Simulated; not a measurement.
# O2Cl2Ti2B6Tb3, PBE: a self-consistent calculation at fixed positions

Program: an electronic-structure code (development build), plane waves with its own PAW datasets. The cell is a stack of two films. It was generated, and needn't be a real material.

## Input

Lengths are in Å, energies in eV and positions fractional. Keys for the starting density, mixing and convergence are left out.

```yaml
crystal:
  lattice:
    - [3.855494, -0.02599, -0.004112]
    - [-0.02283, 3.32169, 0.035198]
    - [-0.01854, 0.18066, 17.055574]
  atoms:
    - { symbol: O, position: [0.547557, 0.284761, 0.206753] }
    - { symbol: O, position: [0.039826, 0.796791, 0.259343] }
    - { symbol: Cl, position: [0.041237, 0.795149, 0.078531] }
    - { symbol: Cl, position: [0.539266, 0.292772, 0.387468] }
    - { symbol: Ti, position: [0.036661, 0.26368, 0.175823] }
    - { symbol: Ti, position: [0.538446, 0.794926, 0.28951] }
    - { symbol: B, position: [0.463694, 0.345266, 0.619374] }
    - { symbol: B, position: [0.469816, 0.822193, 0.789735] }
    - { symbol: B, position: [0.473417, 0.329239, 0.955282] }
    - { symbol: B, position: [0.475943, 0.322935, 0.506739] }
    - { symbol: B, position: [0.464332, 0.826468, 0.673831] }
    - { symbol: B, position: [0.478918, 0.330675, 0.844472] }
    - { symbol: Tb, position: [0.974237, 0.833418, 0.564302] }
    - { symbol: Tb, position: [0.981322, 0.333671, 0.734235] }
    - { symbol: Tb, position: [0.988496, 0.839137, 0.903607] }
kpoints:
  mp_grid: { grid: [5, 5, 1], shift: [0.5, 0.5, 0.0] }
magnetization:
  spin_polarized: false
scf:
  occupations: { method: fermi_dirac }
  lower_state_search: "off"
hamiltonian:
  pseudopotentials: { kind: paw }
  xc: pbe
basis:
  ecutwfc: 420
```

## Result

- Free energy: -39051.3166 eV per cell, -2603.4211 eV per atom (its zero depends on the PAW datasets)
- Energy extrapolated to zero smearing: -39050.1842 eV per cell
- Valence electrons: 125
- k-points at the start of the run: 13
- Spin: not polarised

Electrons near each atom are the smooth valence density's integral over a sphere (radii in Å: O 0.95, Cl 1.28, Ti 1.40, B 1.15, Tb 1.40). The spheres may overlap, only waves up to 11 Å⁻¹ are summed, and the values aren't ionic charges.

| Atom | Electrons |
|---|---|
| O 1 | 5.74 |
| O 2 | 5.74 |
| Cl 3 | 6.31 |
| Cl 4 | 6.38 |
| Ti 5 | 11.34 |
| Ti 6 | 11.35 |
| B 7 | 2.88 |
| B 8 | 2.87 |
| B 9 | 2.46 |
| B 10 | 2.60 |
| B 11 | 2.88 |
| B 12 | 2.93 |
| Tb 13 | 17.02 |
| Tb 14 | 17.07 |
| Tb 15 | 17.01 |

Long-wave Fourier components of the smooth valence density, as its integral over the cell times exp(-iG·r), in electrons:

| h k l | d, Å | Re | Im |
|---|---|---|---|
| 0 0 1 | 17.053 | -0.42 | 6.09 |
| 0 0 2 | 8.526 | -21.2 | -4.62 |
| 0 0 3 | 5.684 | -8.39 | 25.6 |
| 0 0 4 | 4.263 | 4.77 | 1.87 |
| 1 0 0 | 3.855 | 29.8 | 2.99 |
| 1 0 -1 | 3.762 | 10.5 | -24.6 |
| 1 0 1 | 3.759 | 8.31 | 17.0 |
| 1 0 -2 | 3.515 | 6.42 | 13.6 |
| 1 0 2 | 3.510 | 1.06 | -15.0 |
| 0 0 5 | 3.410 | -10.4 | 19.2 |
| 0 1 0 | 3.321 | 6.84 | 7.60 |
| 0 1 1 | 3.273 | 0.97 | -2.74 |
| 0 1 -1 | 3.247 | 0.87 | 1.02 |
| 1 0 -3 | 3.193 | -10.9 | -5.11 |

This state isn't known to be the ground state.
